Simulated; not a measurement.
# Bi2O2Cl2, a composed functional: a self-consistent calculation at fixed positions

Program: an electronic-structure code (development build), plane waves with its own PAW datasets. The cell is strained, with displaced atoms. It was generated, and needn't be a real material.

## Input

Lengths are in Å, energies in eV and positions fractional. Keys for the starting density, mixing and convergence are left out.

```yaml
crystal:
  lattice:
    - [3.917185, -0.020888, -0.020714]
    - [-0.020888, 3.830377, -0.021755]
    - [-0.03923, -0.0412, 7.389689]
  atoms:
    - { symbol: Bi, position: [0.993035, 0.516415, 0.169367] }
    - { symbol: Bi, position: [0.534089, 0.976538, 0.852927] }
    - { symbol: O, position: [0.029427, 0.013676, 0.017957] }
    - { symbol: O, position: [0.518035, 0.519392, 0.975262] }
    - { symbol: Cl, position: [0.012899, 0.509495, 0.660761] }
    - { symbol: Cl, position: [0.462334, 0.927908, 0.33966] }
kpoints:
  mp_grid: { grid: [3, 3, 2], shift: [0, 0, 0] }
magnetization:
  spin_polarized: false
scf:
  occupations: { method: fermi_dirac }
hamiltonian:
  pseudopotentials: { kind: paw }
  xc: { preset: r2scan0, exx: 0.337 }
basis:
  ecutwfc: 500
```

## Result

The hybrid ran on the mesh above. Its free energy and density were then corrected to a 5×5×3 mesh, by adding the change that an r2SCAN run showed between the two meshes.

- Free energy: -28119.7241 eV per cell, -4686.6207 eV per atom (its zero depends on the PAW datasets)
- Valence electrons: 56
- k-points at the start of the run: 10
- Spin: not polarised

Electrons near each atom are the smooth valence density's integral over a sphere (radii in Å: Bi 1.40, O 0.95, Cl 1.28). The spheres may overlap, only waves up to 11 Å⁻¹ are summed, and the values aren't ionic charges.

| Atom | Electrons |
|---|---|
| Bi 1 | 12.59 |
| Bi 2 | 12.79 |
| O 3 | 5.79 |
| O 4 | 5.85 |
| Cl 5 | 6.26 |
| Cl 6 | 6.27 |

Long-wave Fourier components of the smooth valence density, as its integral over the cell times exp(-iG·r), in electrons:

| h k l | d, Å | Re | Im |
|---|---|---|---|
| 0 0 1 | 7.389 | 18.8 | -0.65 |
| 1 0 0 | 3.917 | 0.27 | 0.65 |
| 0 1 0 | 3.830 | -0.52 | 4.87 |
| 0 0 2 | 3.695 | -1.83 | 1.44 |
| 1 0 -1 | 3.476 | 0.89 | 10.7 |
| 1 0 1 | 3.446 | -2.93 | -7.31 |
| 0 1 -1 | 3.416 | 0.27 | -6.37 |
| 0 1 1 | 3.385 | 2.25 | 6.87 |
| 1 -1 0 | 2.753 | -11.3 | 1.80 |
| 1 1 0 | 2.724 | -11.1 | -2.77 |
| 1 0 -2 | 2.702 | -0.72 | 19.5 |
| 0 1 -2 | 2.674 | 3.54 | -16.3 |
| 1 0 2 | 2.673 | -2.82 | -20.1 |
| 0 1 2 | 2.644 | 0.37 | 13.8 |

This state isn't known to be the ground state.
